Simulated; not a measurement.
# MnNbF6, r2SCAN: a self-consistent calculation at fixed positions

Program: an electronic-structure code (development build), plane waves with its own PAW datasets. The cell is strained, with displaced atoms. It was generated, and needn't be a real material.

## Input

Lengths are in Å, energies in eV and positions fractional. Keys for the starting density, mixing and convergence are left out.

```yaml
crystal:
  lattice:
    - [5.501236, 0.005584, 0.003834]
    - [-2.745782, 4.755046, -0.002298]
    - [0.000194, -3.172281, 4.894527]
  atoms:
    - { symbol: Mn, position: [0.508953, 0.011533, 0.500555], spin: 4.5 }
    - { symbol: Nb, position: [0.011584, 0.010019, 0.99915], spin: -1.0 }
    - { symbol: F, position: [0.346594, 0.483539, 0.24216], spin: 0.0 }
    - { symbol: F, position: [0.734211, 0.096506, 0.23315], spin: 0.0 }
    - { symbol: F, position: [0.130219, 0.911558, 0.245618], spin: 0.0 }
    - { symbol: F, position: [0.654608, 0.499884, 0.746607], spin: 0.0 }
    - { symbol: F, position: [0.232582, 0.889095, 0.764169], spin: 0.0 }
    - { symbol: F, position: [0.861592, 0.105695, 0.746409], spin: 0.0 }
kpoints:
  mp_grid: { grid: [4, 5, 4], shift: [0.5, 0.0, 0.5] }
magnetization:
  spin_polarized: true
scf:
  occupations: { method: gaussian, width: 0.1577 }
hamiltonian:
  pseudopotentials: { kind: paw }
  xc: r2scan
basis:
  ecutwfc: 500
```

## Result

- Free energy: -13333.3752 eV per cell, -1666.6719 eV per atom (its zero depends on the PAW datasets)
- Energy extrapolated to zero smearing: -13333.3750 eV per cell
- Valence electrons: 70
- k-points at the start of the run: 40
- Spin: collinear
- Total spin moment of the cell: about 4.0 μB

Electrons near each atom are the smooth valence density's integral over a sphere (radii in Å: Mn 1.40, Nb 1.40, F 0.96). The spheres may overlap, only waves up to 11 Å⁻¹ are summed, and the values aren't ionic charges. The spin moments are the program's own, from other spheres that don't overlap.

| Atom | Electrons | Spin moment, μB |
|---|---|---|
| Mn 1 | 13.97 | 4.16 |
| Nb 2 | 11.48 | -0.45 |
| F 3 | 6.76 | -0.01 |
| F 4 | 6.74 | 0.03 |
| F 5 | 6.75 | 0.01 |
| F 6 | 6.75 | 0.02 |
| F 7 | 6.76 | 0.01 |
| F 8 | 6.74 | 0.02 |

Long-wave Fourier components of the smooth valence density, as the integral over the cell of the density times exp(-iG·r), in electrons:

| h k l | d, Å | Re | Im |
|---|---|---|---|
| 0 0 1 | 4.894 | -1.57 | 0.12 |
| 1 0 0 | 4.535 | -1.91 | 0.37 |
| 0 1 -1 | 4.526 | -1.24 | 1.19 |
| 1 -1 0 | 4.525 | -1.62 | -1.04 |
| 1 0 -1 | 3.996 | 27.1 | -2.85 |
| 1 -1 1 | 3.995 | 26.7 | -0.74 |
| 0 1 0 | 3.992 | 27.5 | -2.16 |
| 1 0 1 | 2.910 | 10.1 | -0.54 |
| 0 1 -2 | 2.906 | 11.4 | -0.60 |
| 1 -1 -1 | 2.905 | 9.54 | 0.97 |
| 2 -1 0 | 2.751 | 3.76 | -3.21 |
| 1 1 -1 | 2.750 | 1.74 | -3.42 |
| 1 -2 1 | 2.745 | 0.43 | 0.34 |
| 1 -1 2 | 2.500 | -3.48 | 0.20 |

This state isn't known to be the ground state.
